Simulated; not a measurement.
# Ho3Ag3Ge3, PBE: a self-consistent calculation at fixed positions

Program: an electronic-structure code (development build), plane waves with its own PAW datasets. The cell is strained, with displaced atoms. It was generated, and needn't be a real material.

## Input

Lengths are in Å, energies in eV and positions fractional. Keys for the starting density, mixing and convergence are left out.

```yaml
crystal:
  lattice:
    - [7.075394, -0.009362, -0.091183]
    - [-3.545805, 5.975414, 0.015873]
    - [-0.053869, -0.020273, 4.181602]
  atoms:
    - { symbol: Ho, position: [0.582388, 0.00267, 0.966514] }
    - { symbol: Ho, position: [0.41308, 0.395971, 0.053922] }
    - { symbol: Ho, position: [0.99212, 0.545768, 0.017974] }
    - { symbol: Ag, position: [0.340076, 0.64749, 0.530716] }
    - { symbol: Ag, position: [0.642219, 0.332869, 0.493196] }
    - { symbol: Ag, position: [0.005094, 0.998909, 0.990746] }
    - { symbol: Ge, position: [0.243482, 0.011803, 0.536505] }
    - { symbol: Ge, position: [0.786584, 0.789746, 0.506984] }
    - { symbol: Ge, position: [0.961221, 0.238174, 0.469344] }
kpoints:
  mp_grid: { grid: [3, 3, 4], shift: [0.0, 0.5, 0.5] }
magnetization:
  spin_polarized: false
scf:
  occupations: { method: fermi_dirac }
  lower_state_search: "off"
hamiltonian:
  pseudopotentials: { kind: paw }
  xc: pbe
basis:
  ecutwfc: 420
```

## Result

- Free energy: -69609.6548 eV per cell, -7734.4061 eV per atom (its zero depends on the PAW datasets)
- Energy extrapolated to zero smearing: -69608.6453 eV per cell
- Valence electrons: 162
- k-points at the start of the run: 18
- Spin: not polarised

Electrons near each atom are the smooth valence density's integral over a sphere (radii in Å: Ho 1.40, Ag 1.40, Ge 1.40). The spheres may overlap, only waves up to 11 Å⁻¹ are summed, and the values aren't ionic charges.

| Atom | Electrons |
|---|---|
| Ho 1 | 19.07 |
| Ho 2 | 19.15 |
| Ho 3 | 19.02 |
| Ag 4 | 18.24 |
| Ag 5 | 18.43 |
| Ag 6 | 18.39 |
| Ge 7 | 13.03 |
| Ge 8 | 13.01 |
| Ge 9 | 13.06 |

Long-wave Fourier components of the smooth valence density, as its integral over the cell times exp(-iG·r), in electrons:

| h k l | d, Å | Re | Im |
|---|---|---|---|
| 1 -1 0 | 6.094 | 1.40 | 0.36 |
| 1 0 0 | 6.078 | -0.60 | 1.51 |
| 0 1 0 | 5.971 | 1.00 | -8.62 |
| 0 0 1 | 4.180 | -0.82 | 0.19 |
| 2 -1 0 | 3.537 | 8.89 | -6.14 |
| 1 0 -1 | 3.489 | 6.10 | 0.63 |
| 1 -1 -1 | 3.475 | 2.31 | 4.94 |
| 1 -2 0 | 3.473 | 23.4 | 2.02 |
| 1 1 0 | 3.465 | 13.1 | 12.2 |
| 0 1 -1 | 3.440 | 12.0 | -13.0 |
| 1 -1 1 | 3.420 | -0.22 | -4.88 |
| 0 1 1 | 3.409 | -2.77 | 7.91 |
| 1 0 1 | 3.401 | 8.24 | -3.67 |
| 2 -2 0 | 3.047 | 16.3 | -11.9 |

This state isn't known to be the ground state.
